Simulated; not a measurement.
# Bi4H3, PBE: a self-consistent calculation at fixed positions

Program: an electronic-structure code (development build), plane waves with its own PAW datasets. The cell is a known structure type with other elements put in, then strained and with its atoms displaced. It was generated, and needn't be a real material.

## Input

Lengths are in Å, energies in eV and positions fractional. Keys for the starting density, mixing and convergence are left out.

```yaml
crystal:
  lattice:
    - [1.994476, 3.557122, 0.028197]
    - [-1.722584, 3.400145, -0.052409]
    - [0.1631, -2.363091, 11.696076]
  atoms:
    - { symbol: Bi, position: [0.088749, 0.226435, 0.442751] }
    - { symbol: Bi, position: [0.897965, 0.833525, 0.586021] }
    - { symbol: Bi, position: [0.23964, 0.320352, 0.869099] }
    - { symbol: Bi, position: [0.714595, 0.691462, 0.153404] }
    - { symbol: H, position: [0.957445, 0.012052, 0.993908] }
    - { symbol: H, position: [0.468245, 0.4451, 0.291659] }
    - { symbol: H, position: [0.57393, 0.568246, 0.735175] }
kpoints:
  mp_grid: { grid: [5, 6, 2], shift: [0.0, 0.5, 0.5] }
magnetization:
  spin_polarized: false
scf:
  occupations: { method: fermi_dirac }
  lower_state_search: "off"
hamiltonian:
  pseudopotentials: { kind: paw }
  xc: pbe
basis:
  ecutwfc: 420
```

## Result

- Free energy: -49626.8214 eV per cell, -7089.5459 eV per atom (its zero depends on the PAW datasets)
- Energy extrapolated to zero smearing: -49626.7758 eV per cell
- Valence electrons: 63
- k-points at the start of the run: 30
- Spin: not polarised

Electrons near each atom are the smooth valence density's integral over a sphere (radii in Å: Bi 1.40, H 0.66). The spheres may overlap, only waves up to 11 Å⁻¹ are summed, and the values aren't ionic charges.

| Atom | Electrons |
|---|---|
| Bi 1 | 13.10 |
| Bi 2 | 13.11 |
| Bi 3 | 12.58 |
| Bi 4 | 12.58 |
| H 5 | 0.51 |
| H 6 | 0.51 |
| H 7 | 0.52 |

Long-wave Fourier components of the smooth valence density, as its integral over the cell times exp(-iG·r), in electrons:

| h k l | d, Å | Re | Im |
|---|---|---|---|
| 0 0 1 | 11.679 | -7.12 | 1.11 |
| 0 0 2 | 5.840 | 9.08 | -1.68 |
| 0 0 3 | 3.893 | -19.9 | 4.77 |
| 1 1 -1 | 3.456 | 7.98 | -1.06 |
| 1 1 0 | 3.397 | -18.3 | -1.06 |
| 1 0 0 | 3.381 | 12.6 | 0.76 |
| 1 0 -1 | 3.302 | -21.0 | -4.05 |
| 1 1 -2 | 3.237 | -5.10 | 2.22 |
| 1 0 1 | 3.196 | -4.14 | 1.93 |
| 0 1 0 | 3.139 | -1.66 | -0.80 |
| 0 1 -1 | 3.136 | -12.5 | -0.75 |
| 1 1 1 | 3.097 | -16.4 | 0.14 |
| 1 0 -2 | 3.007 | -11.6 | -3.81 |
| 0 1 1 | 2.936 | -2.99 | 2.22 |

This state isn't known to be the ground state.
